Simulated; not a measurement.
# Cs2F6Co, a composed functional: a self-consistent calculation at fixed positions

Program: an electronic-structure code (development build), plane waves with its own PAW datasets. The cell is a slab in vacuum. It was generated, and needn't be a real material.

## Input

Lengths are in Å, energies in eV and positions fractional. Keys for the starting density, mixing and convergence are left out.

```yaml
crystal:
  lattice:
    - [6.316721, 0.0, 0.0]
    - [3.158143, -5.470361, 0.0]
    - [0.0, 0.0, 19.53154819]
  atoms:
    - { symbol: Cs, position: [0.501731, 0.493478, 0.56480664] }
    - { symbol: Cs, position: [0.832538, 0.826169, 0.43519336] }
    - { symbol: F, position: [0.427179, 0.035591, 0.55214599] }
    - { symbol: F, position: [0.035075, 0.427456, 0.55274433] }
    - { symbol: F, position: [0.911907, 0.296583, 0.44973395] }
    - { symbol: F, position: [0.298116, 0.905303, 0.44856748] }
    - { symbol: F, position: [0.301223, 0.301544, 0.44820886] }
    - { symbol: F, position: [0.049899, 0.029716, 0.55134129] }
    - { symbol: Co, position: [0.172067, 0.16596, 0.50075279] }
kpoints:
  mp_grid: { grid: [4, 4, 1], shift: [0.0, 0.0, 0.0] }
magnetization:
  spin_polarized: false
scf:
  occupations: { method: fermi_dirac, width: 0.0144 }
  lower_state_search: "off"
hamiltonian:
  pseudopotentials: { kind: paw }
  xc: { exchange: { pbe: 0.42, rpbe: 0.58 }, correlation: vwn5 }
efield:
  axis: 3
  dipole_correction: true
basis:
  ecutwfc: 420
```

## Result

- Free energy: -21556.5717 eV per cell, -2395.1746 eV per atom (its zero depends on the PAW datasets)
- Energy extrapolated to zero smearing: -21556.5562 eV per cell
- Valence electrons: 77
- k-points at the start of the run: 10
- Spin: not polarised

Electrons near each atom are the smooth valence density's integral over a sphere (radii in Å: Cs 1.40, F 0.96, Co 1.39). The spheres may overlap, only waves up to 11 Å⁻¹ are summed, and the values aren't ionic charges.

| Atom | Electrons |
|---|---|
| Cs 1 | 6.69 |
| Cs 2 | 6.69 |
| F 3 | 6.75 |
| F 4 | 6.74 |
| F 5 | 6.74 |
| F 6 | 6.73 |
| F 7 | 6.73 |
| F 8 | 6.75 |
| Co 9 | 19.68 |

Long-wave Fourier components of the smooth valence density, as the integral over the cell of the density times exp(-iG·r), in electrons:

| h k l | d, Å | Re | Im |
|---|---|---|---|
| 0 0 1 | 19.532 | -72.6 | 0.19 |
| 0 0 2 | 9.766 | 60.2 | -0.34 |
| 0 0 3 | 6.511 | -42.9 | 0.40 |
| 1 0 0 | 5.471 | 12.3 | -23.4 |
| 0 1 0 | 5.470 | 12.7 | -22.3 |
| 1 1 0 | 5.470 | -13.8 | -22.4 |
| 1 0 1 | 5.268 | -10.9 | 21.1 |
| 1 0 -1 | 5.268 | -13.3 | 24.6 |
| 0 1 1 | 5.268 | -11.2 | 20.2 |
| 0 1 -1 | 5.268 | -13.7 | 23.5 |
| 1 1 1 | 5.268 | 14.7 | 23.8 |
| 1 1 -1 | 5.268 | 12.2 | 20.1 |
| 0 0 4 | 4.883 | 24.2 | -0.38 |
| 1 0 2 | 4.773 | 9.46 | -18.6 |

This state isn't known to be the ground state. Spin polarisation was switched off, and a magnetic state may lie much lower.
